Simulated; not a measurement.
# BiKO6Co6, a composed functional: a self-consistent calculation at fixed positions

Program: an electronic-structure code (development build), plane waves with its own PAW datasets. The cell is a slab in vacuum. It was generated, and needn't be a real material.

## Input

Lengths are in Å, energies in eV and positions fractional. Keys for the starting density, mixing and convergence are left out.

```yaml
crystal:
  lattice:
    - [5.265484, 0.0, 0.0]
    - [-0.95446, 5.185683, 0.0]
    - [0.0, 0.0, 21.22666881]
  atoms:
    - { symbol: Bi, position: [0.895579, 0.87638, 0.49791385] }
    - { symbol: K, position: [0.279977, 0.299006, 0.59956034] }
    - { symbol: O, position: [0.125547, 0.763036, 0.56444272] }
    - { symbol: O, position: [0.213364, 0.256919, 0.46918392] }
    - { symbol: O, position: [0.684515, 0.069502, 0.55169351] }
    - { symbol: O, position: [0.630183, 0.035186, 0.42694398] }
    - { symbol: O, position: [0.057988, 0.679013, 0.43159178] }
    - { symbol: O, position: [0.641829, 0.584993, 0.52042331] }
    - { symbol: Co, position: [0.574044, 0.292685, 0.50921677] }
    - { symbol: Co, position: [0.83228, 0.461438, 0.57096381] }
    - { symbol: Co, position: [0.332571, 0.040432, 0.40043966] }
    - { symbol: Co, position: [0.26243, 0.631659, 0.48780958] }
    - { symbol: Co, position: [0.00603, 0.345328, 0.41879214] }
    - { symbol: Co, position: [0.456979, 0.815892, 0.56762891] }
kpoints:
  mp_grid: { grid: [4, 4, 1], shift: [0.0, 0.5, 0.0] }
magnetization:
  spin_polarized: false
scf:
  occupations: { method: fermi_dirac }
  lower_state_search: "off"
hamiltonian:
  pseudopotentials: { kind: paw }
  xc: { exchange: pbe, correlation: pbe }
efield:
  axis: 3
  dipole_correction: true
basis:
  ecutwfc: 420
```

## Result

- Free energy: -48071.0427 eV per cell, -3433.6459 eV per atom (its zero depends on the PAW datasets)
- Energy extrapolated to zero smearing: -48070.7511 eV per cell
- Valence electrons: 162
- k-points at the start of the run: 8
- Spin: not polarised

Electrons near each atom are the smooth valence density's integral over a sphere (radii in Å: Bi 1.40, K 1.40, O 0.95, Co 1.39). The spheres may overlap, only waves up to 11 Å⁻¹ are summed, and the values aren't ionic charges.

| Atom | Electrons |
|---|---|
| Bi 1 | 13.71 |
| K 2 | 8.07 |
| O 3 | 5.87 |
| O 4 | 5.82 |
| O 5 | 6.05 |
| O 6 | 5.69 |
| O 7 | 5.93 |
| O 8 | 6.29 |
| Co 9 | 19.42 |
| Co 10 | 17.94 |
| Co 11 | 17.14 |
| Co 12 | 18.25 |
| Co 13 | 17.82 |
| Co 14 | 18.51 |

Long-wave Fourier components of the smooth valence density, as its integral over the cell times exp(-iG·r), in electrons:

| h k l | d, Å | Re | Im |
|---|---|---|---|
| 0 0 1 | 21.227 | -148 | -0.51 |
| 0 0 2 | 10.613 | 112 | -0.53 |
| 0 0 3 | 7.076 | -63.9 | 3.85 |
| 0 0 4 | 5.307 | 18.6 | -8.91 |
| 0 1 0 | 5.186 | -7.19 | -3.89 |
| 1 0 0 | 5.178 | -5.53 | -10.6 |
| 0 1 1 | 5.037 | 0.03 | -7.39 |
| 0 1 -1 | 5.037 | 16.2 | 11.0 |
| 1 0 1 | 5.031 | -4.59 | 0.08 |
| 1 0 -1 | 5.031 | 15.5 | 15.4 |
| 0 1 2 | 4.659 | 3.92 | 17.9 |
| 0 1 -2 | 4.659 | -24.6 | -11.2 |
| 1 0 2 | 4.654 | 12.3 | 13.5 |
| 1 0 -2 | 4.654 | -23.3 | -14.9 |

This state isn't known to be the ground state.
